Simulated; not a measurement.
# Zr2Ge2, PBE: a self-consistent calculation at fixed positions

Program: an electronic-structure code (development build), plane waves with its own PAW datasets. The cell is a known structure type with other elements put in, then strained and with its atoms displaced. It was generated, and needn't be a real material.

## Input

Lengths are in Å, energies in eV and positions fractional. Keys for the starting density, mixing and convergence are left out.

```yaml
crystal:
  lattice:
    - [3.875638, -0.020704, 0.012538]
    - [1.963629, -4.892485, -0.100021]
    - [-0.022963, -0.15615, -7.373575]
  atoms:
    - { symbol: Zr, position: [0.118548, 0.714744, 0.743708] }
    - { symbol: Zr, position: [0.866207, 0.290541, 0.249245] }
    - { symbol: Ge, position: [0.459186, 0.093953, 0.740372] }
    - { symbol: Ge, position: [0.58388, 0.832962, 0.264944] }
kpoints:
  mp_grid: { grid: [5, 4, 3], shift: [0.5, 0.5, 0.0] }
magnetization:
  spin_polarized: false
scf:
  occupations: { method: fermi_dirac }
  lower_state_search: "off"
hamiltonian:
  pseudopotentials: { kind: paw }
  xc: pbe
basis:
  ecutwfc: 420
```

## Result

- Free energy: -16954.3107 eV per cell, -4238.5777 eV per atom (its zero depends on the PAW datasets)
- Energy extrapolated to zero smearing: -16954.2363 eV per cell
- Valence electrons: 52
- k-points at the start of the run: 30
- Spin: not polarised

Electrons near each atom are the smooth valence density's integral over a sphere (radii in Å: Zr 1.40, Ge 1.40). The spheres may overlap, only waves up to 11 Å⁻¹ are summed, and the values aren't ionic charges.

| Atom | Electrons |
|---|---|
| Zr 1 | 9.78 |
| Zr 2 | 9.76 |
| Ge 3 | 12.82 |
| Ge 4 | 12.73 |

Long-wave Fourier components of the smooth valence density, as its integral over the cell times exp(-iG·r), in electrons:

| h k l | d, Å | Re | Im |
|---|---|---|---|
| 0 0 1 | 7.368 | -2.38 | 0.05 |
| 0 1 0 | 4.879 | 11.8 | 3.80 |
| 0 1 1 | 4.151 | -0.18 | 3.27 |
| 0 1 -1 | 3.990 | -2.08 | -4.91 |
| 0 0 2 | 3.684 | -35.8 | 0.07 |
| 1 1 0 | 3.615 | -12.0 | -1.59 |
| 1 0 0 | 3.588 | -9.72 | 3.16 |
| 1 1 1 | 3.258 | -17.9 | -1.11 |
| 1 0 -1 | 3.255 | -15.4 | 0.49 |
| 1 1 -1 | 3.233 | 20.3 | 1.17 |
| 1 0 1 | 3.199 | 17.5 | -0.76 |
| 0 1 2 | 3.003 | -11.8 | -2.90 |
| 0 1 -2 | 2.881 | -8.08 | -2.90 |
| 1 0 -2 | 2.599 | 10.4 | -1.83 |

This state isn't known to be the ground state.
